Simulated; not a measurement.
# Au2Tl2Cl8, PBE: a self-consistent calculation at fixed positions

Program: an electronic-structure code (development build), plane waves with its own PAW datasets. The cell is strained, with displaced atoms. It was generated, and needn't be a real material.

## Input

Lengths are in Å, energies in eV and positions fractional. Keys for the starting density, mixing and convergence are left out.

```yaml
crystal:
  lattice:
    - [0.01351, 5.910495, 0.055302]
    - [6.17913, -2.940986, -0.034608]
    - [2.050543, -0.085168, -9.74628]
  atoms:
    - { symbol: Au, position: [0.049251, 0.496676, 0.518359] }
    - { symbol: Au, position: [0.479953, 0.465756, 0.01626] }
    - { symbol: Tl, position: [0.230405, 0.010668, 0.749767] }
    - { symbol: Tl, position: [0.781396, 0.999266, 0.251445] }
    - { symbol: Cl, position: [0.805839, 0.15194, 0.577125] }
    - { symbol: Cl, position: [0.660174, 0.863761, 0.925688] }
    - { symbol: Cl, position: [0.217983, 0.892052, 0.423815] }
    - { symbol: Cl, position: [0.373501, 0.141796, 0.064162] }
    - { symbol: Cl, position: [0.704919, 0.534248, 0.64022] }
    - { symbol: Cl, position: [0.194556, 0.487168, 0.867935] }
    - { symbol: Cl, position: [0.272896, 0.443193, 0.361216] }
    - { symbol: Cl, position: [0.835576, 0.557031, 0.150762] }
kpoints:
  mp_grid: { grid: [4, 3, 2], shift: [0.0, 0.5, 0.0] }
magnetization:
  spin_polarized: false
scf:
  occupations: { method: fermi_dirac }
  lower_state_search: "off"
hamiltonian:
  pseudopotentials: { kind: paw }
  xc: pbe
basis:
  ecutwfc: 420
```

## Result

- Free energy: -57828.0101 eV per cell, -4819.0008 eV per atom (its zero depends on the PAW datasets)
- Energy extrapolated to zero smearing: -57828.0091 eV per cell
- Valence electrons: 120
- k-points at the start of the run: 14
- Spin: not polarised

Electrons near each atom are the smooth valence density's integral over a sphere (radii in Å: Au 1.40, Tl 1.40, Cl 1.28). The spheres may overlap, only waves up to 11 Å⁻¹ are summed, and the values aren't ionic charges.

| Atom | Electrons |
|---|---|
| Au 1 | 18.00 |
| Au 2 | 18.28 |
| Tl 3 | 11.08 |
| Tl 4 | 11.07 |
| Cl 5 | 6.35 |
| Cl 6 | 6.17 |
| Cl 7 | 6.16 |
| Cl 8 | 6.63 |
| Cl 9 | 6.11 |
| Cl 10 | 6.23 |
| Cl 11 | 6.23 |
| Cl 12 | 6.15 |

Long-wave Fourier components of the smooth valence density, as its integral over the cell times exp(-iG·r), in electrons:

| h k l | d, Å | Re | Im |
|---|---|---|---|
| 0 0 1 | 9.743 | 0.03 | 0.22 |
| 0 1 0 | 6.052 | -18.3 | -4.94 |
| 0 1 1 | 5.697 | 0.12 | -1.55 |
| 1 0 0 | 5.328 | 1.20 | -6.95 |
| 1 -1 0 | 5.293 | 4.18 | 2.96 |
| 1 -1 -1 | 4.875 | 22.8 | -2.53 |
| 0 0 2 | 4.871 | 19.5 | -5.73 |
| 1 0 1 | 4.828 | -23.2 | 4.44 |
| 0 1 -1 | 4.721 | -0.02 | -0.44 |
| 1 0 -1 | 4.535 | -43.4 | 1.22 |
| 1 -1 1 | 4.455 | 39.1 | -8.95 |
| 0 1 2 | 4.249 | -42.2 | 3.08 |
| 1 -1 -2 | 3.793 | 11.8 | 2.66 |
| 1 0 2 | 3.736 | 10.7 | -7.12 |

This state isn't known to be the ground state.
